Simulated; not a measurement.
# LuAg3, r2SCAN: a self-consistent calculation at fixed positions

Program: an electronic-structure code (development build), plane waves with its own PAW datasets. The cell is a known structure type with other elements put in, then strained and with its atoms displaced. It was generated, and needn't be a real material.

## Input

Lengths are in Å, energies in eV and positions fractional. Keys for the starting density, mixing and convergence are left out.

```yaml
crystal:
  lattice:
    - [4.279338, -0.027905, -0.052905]
    - [-0.027905, 4.244946, -0.009967]
    - [-0.052905, -0.009967, 4.244698]
  atoms:
    - { symbol: Lu, position: [0.011868, 0.950942, 0.995705] }
    - { symbol: Ag, position: [0.986971, 0.488859, 0.489582] }
    - { symbol: Ag, position: [0.516204, 0.047772, 0.495135] }
    - { symbol: Ag, position: [0.488137, 0.504386, 0.014078] }
kpoints:
  mp_grid: { grid: [4, 4, 4], shift: [0.5, 0.0, 0.0] }
magnetization:
  spin_polarized: false
scf:
  occupations: { method: gaussian, width: 0.1682 }
  lower_state_search: "off"
hamiltonian:
  pseudopotentials: { kind: paw }
  xc: r2scan
basis:
  ecutwfc: 500
```

## Result

- Free energy: -37555.6985 eV per cell, -9388.9246 eV per atom (its zero depends on the PAW datasets)
- Energy extrapolated to zero smearing: -37555.6831 eV per cell
- Valence electrons: 82
- k-points at the start of the run: 32
- Spin: not polarised

Electrons near each atom are the smooth valence density's integral over a sphere (radii in Å: Lu 1.40, Ag 1.40). The spheres may overlap, only waves up to 11 Å⁻¹ are summed, and the values aren't ionic charges.

| Atom | Electrons |
|---|---|
| Lu 1 | 22.83 |
| Ag 2 | 18.18 |
| Ag 3 | 18.18 |
| Ag 4 | 18.18 |

Long-wave Fourier components of the smooth valence density, as its integral over the cell times exp(-iG·r), in electrons:

| h k l | d, Å | Re | Im |
|---|---|---|---|
| 1 0 0 | 4.278 | 4.82 | 0.17 |
| 0 1 0 | 4.245 | 3.21 | 0.96 |
| 0 0 1 | 4.244 | 4.77 | -2.28 |
| 1 0 -1 | 3.051 | 4.47 | -5.73 |
| 1 -1 0 | 3.033 | 3.42 | -7.76 |
| 0 1 -1 | 3.009 | 4.51 | 8.15 |
| 0 1 1 | 2.994 | 3.95 | 12.1 |
| 1 1 0 | 2.994 | 5.15 | 7.58 |
| 1 0 1 | 2.976 | 4.58 | -3.40 |
| 1 -1 -1 | 2.484 | 45.7 | -2.81 |
| 1 1 -1 | 2.471 | 45.7 | 0.98 |
| 1 -1 1 | 2.451 | 45.5 | -1.86 |
| 1 1 1 | 2.422 | 44.8 | 1.87 |
| 2 0 0 | 2.139 | 40.2 | -1.00 |

This state isn't known to be the ground state.
